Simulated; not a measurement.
# CeHg2, PBE +U: a self-consistent calculation at fixed positions

Program: an electronic-structure code (development build), plane waves with its own PAW datasets. The cell is a crystal's, with a point defect. It was generated, and needn't be a real material.

## Input

Lengths are in Å, energies in eV and positions fractional. Keys for the starting density, mixing and convergence are left out.

```yaml
crystal:
  lattice:
    - [3.768641, 0.018192, -3.789692]
    - [0.005123, 3.783936, -0.013068]
    - [3.758736, -0.007945, 3.779787]
  atoms:
    - { symbol: Ce, position: [0.994835, 0.990468, 0.027337], spin: 1.0 }
    - { symbol: Hg, position: [0.017539, 0.518167, 0.499737] }
    - { symbol: Hg, position: [0.474908, 0.511408, 0.017007] }
kpoints:
  mp_grid: { grid: [4, 5, 4], shift: [0.0, 0.5, 0.0] }
magnetization:
  spin_polarized: true
  magnetic_field: -221.87
scf:
  occupations: { method: fermi_dirac }
hamiltonian:
  pseudopotentials: { kind: paw }
  xc: pbe
  hubbard:
    projectors: all-electron-ortho-atomic
    sites: [{ species: Ce, l: f, u: 4.83, j: 0.88 }]
basis:
  ecutwfc: 420
```

## Result

- Free energy: -34202.3486 eV per cell, -11400.7829 eV per atom (its zero depends on the PAW datasets)
- Energy extrapolated to zero smearing: -34202.3095 eV per cell
- Valence electrons: 52
- k-points at the start of the run: 42
- Spin: collinear
- Total spin moment of the cell: about -1.2 μB

Electrons near each atom are the smooth valence density's integral over a sphere (radii in Å: Ce 1.40, Hg 1.40). The spheres may overlap, only waves up to 11 Å⁻¹ are summed, and the values aren't ionic charges. The spin moments are the program's own, from other spheres that don't overlap.

| Atom | Electrons | Spin moment, μB |
|---|---|---|
| Ce 1 | 9.29 | -1.03 |
| Hg 2 | 18.57 | -0.01 |
| Hg 3 | 18.57 | -0.01 |

Eigenvalues of the Hubbard occupation matrices (spin up; spin down):

- Ce 1 4f: 0.00 0.00 0.00 0.00 0.01 0.01 0.01; 0.00 0.00 0.01 0.01 0.01 0.01 1.00

Long-wave Fourier components of the smooth valence density, as its integral over the cell times exp(-iG·r), in electrons:

| h k l | d, Å | Re | Im |
|---|---|---|---|
| 1 0 0 | 5.344 | 8.60 | -4.28 |
| 0 0 1 | 5.330 | 8.26 | -3.30 |
| 1 0 -1 | 3.785 | -22.6 | -0.92 |
| 0 1 0 | 3.784 | -23.2 | 3.12 |
| 1 0 1 | 3.764 | -22.9 | -0.08 |
| 1 1 0 | 3.098 | 4.94 | 4.40 |
| 0 1 -1 | 3.090 | 4.47 | -0.86 |
| 0 1 1 | 3.081 | 4.74 | 0.34 |
| 1 -1 0 | 3.078 | 4.32 | 2.70 |
| 1 1 -1 | 2.685 | 25.6 | 0.59 |
| 2 0 0 | 2.672 | 25.4 | 1.24 |
| 1 1 1 | 2.672 | 25.8 | -3.00 |
| 1 -1 -1 | 2.667 | 25.4 | 4.26 |
| 0 0 2 | 2.665 | 25.7 | -3.61 |

This state isn't known to be the ground state. An open f shell has many self-consistent states, and a run often ends in a higher one.
